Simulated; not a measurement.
# Sn, PBE: a self-consistent calculation at fixed positions

Program: an electronic-structure code (development build), plane waves with its own PAW datasets. The system is an isolated atom, molecule or cluster in a periodic box.

## Input

Lengths are in Å, energies in eV and positions fractional. Keys for the starting density, mixing and convergence are left out.

```yaml
crystal:
  lattice:
    - [7.579667, 0.0, 0.0]
    - [0.0, 5.625869, 0.0]
    - [0.0, 0.0, 9.52422]
  atoms:
    - { symbol: Sn, position: [0.722852, 0.184656, 0.886371] }
kpoints:
  mp_grid: { grid: [1, 1, 1], shift: [0.0, 0.0, 0.0] }
magnetization:
  spin_polarized: false
scf:
  occupations: { method: fermi_dirac }
  lower_state_search: "off"
hamiltonian:
  pseudopotentials: { kind: paw }
  xc: pbe
basis:
  ecutwfc: 420
```

## Result

- Free energy: -6020.7289 eV per cell, -6020.7289 eV per atom (its zero depends on the PAW datasets)
- Energy extrapolated to zero smearing: -6020.5642 eV per cell
- Valence electrons: 14
- k-points at the start of the run: 1
- Spin: not polarised

Electrons near each atom are the smooth valence density's integral over a sphere (radii in Å: Sn 1.40). The spheres may overlap, only waves up to 11 Å⁻¹ are summed, and the values aren't ionic charges.

| Atom | Electrons |
|---|---|
| Sn 1 | 11.95 |

Long-wave Fourier components of the smooth valence density, as its integral over the cell times exp(-iG·r), in electrons:

| h k l | d, Å | Re | Im |
|---|---|---|---|
| 0 0 1 | 9.524 | 9.79 | 8.48 |
| 1 0 0 | 7.580 | -2.12 | 12.3 |
| 1 0 1 | 5.931 | -9.02 | 7.39 |
| 1 0 -1 | 5.931 | 6.03 | 9.98 |
| 0 1 0 | 5.626 | 4.69 | -10.8 |
| 0 1 1 | 4.844 | 9.96 | -4.76 |
| 0 1 -1 | 4.844 | -3.30 | -10.5 |
| 0 0 2 | 4.762 | 1.52 | 10.5 |
| 1 1 0 | 4.518 | 8.94 | 5.87 |
| 1 -1 0 | 4.518 | -10.4 | 2.54 |
| 1 1 1 | 4.082 | 2.75 | 9.73 |
| 1 1 -1 | 4.082 | 10.0 | -1.34 |
| 1 -1 1 | 4.082 | -9.00 | -4.61 |
| 1 -1 -1 | 4.082 | -5.85 | 8.25 |

This state isn't known to be the ground state.
